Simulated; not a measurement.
# Cs2FeF6Na, r2SCAN: a self-consistent calculation at fixed positions

Program: an electronic-structure code (development build), plane waves with its own PAW datasets. The cell is strained, with displaced atoms. It was generated, and needn't be a real material.

## Input

Lengths are in Å, energies in eV and positions fractional. Keys for the starting density, mixing and convergence are left out.

```yaml
crystal:
  lattice:
    - [0.00662, 4.347916, 4.359935]
    - [4.342038, -0.035466, 4.402022]
    - [4.268201, 4.316165, 0.038371]
  atoms:
    - { symbol: Cs, position: [0.241965, 0.247996, 0.243102] }
    - { symbol: Cs, position: [0.761199, 0.733275, 0.768331] }
    - { symbol: Fe, position: [0.982696, 0.023643, 0.989162] }
    - { symbol: F, position: [0.75563, 0.234453, 0.216874] }
    - { symbol: F, position: [0.246436, 0.760652, 0.219041] }
    - { symbol: F, position: [0.237938, 0.781734, 0.745292] }
    - { symbol: F, position: [0.771259, 0.221233, 0.781099] }
    - { symbol: F, position: [0.233681, 0.212998, 0.771598] }
    - { symbol: F, position: [0.776898, 0.756614, 0.25958] }
    - { symbol: Na, position: [0.506618, 0.515966, 0.490368] }
kpoints:
  mp_grid: { grid: [4, 4, 4], shift: [0.5, 0.5, 0.5] }
magnetization:
  spin_polarized: false
scf:
  occupations: { method: methfessel_paxton, width: 0.0527 }
  lower_state_search: "off"
hamiltonian:
  pseudopotentials: { kind: paw }
  xc: r2scan
basis:
  ecutwfc: 500
```

## Result

- Free energy: -22213.6503 eV per cell, -2221.3650 eV per atom (its zero depends on the PAW datasets)
- Energy extrapolated to zero smearing: -22213.6467 eV per cell
- Valence electrons: 85
- k-points at the start of the run: 32
- Spin: not polarised

Electrons near each atom are the smooth valence density's integral over a sphere (radii in Å: Cs 1.40, Fe 1.40, F 0.96, Na 1.40). The spheres may overlap, only waves up to 11 Å⁻¹ are summed, and the values aren't ionic charges.

| Atom | Electrons |
|---|---|
| Cs 1 | 6.72 |
| Cs 2 | 6.72 |
| Fe 3 | 16.01 |
| F 4 | 6.73 |
| F 5 | 6.69 |
| F 6 | 6.70 |
| F 7 | 6.74 |
| F 8 | 6.71 |
| F 9 | 6.70 |
| Na 10 | 8.34 |

Long-wave Fourier components of the smooth valence density, as the integral over the cell of the density times exp(-iG·r), in electrons:

| h k l | d, Å | Re | Im |
|---|---|---|---|
| 0 1 0 | 5.067 | 10.6 | -0.95 |
| 1 1 1 | 5.012 | 12.2 | 1.10 |
| 1 0 0 | 5.002 | 10.0 | 1.60 |
| 0 0 1 | 4.953 | 10.9 | 0.45 |
| 1 1 0 | 4.361 | 23.3 | -3.23 |
| 1 0 1 | 4.349 | 23.0 | 3.71 |
| 0 1 1 | 4.301 | 23.1 | -1.74 |
| 1 2 1 | 3.091 | 14.4 | -2.53 |
| 1 -1 0 | 3.082 | 13.2 | 1.91 |
| 0 1 -1 | 3.081 | 13.5 | -7.59 |
| 2 1 1 | 3.079 | 13.8 | 3.26 |
| 1 1 2 | 3.035 | 13.8 | -2.85 |
| 1 0 -1 | 3.034 | 13.1 | -0.31 |
| 1 2 0 | 2.644 | 4.35 | -1.16 |

This state isn't known to be the ground state. Spin polarisation was switched off, and a magnetic state may lie much lower.
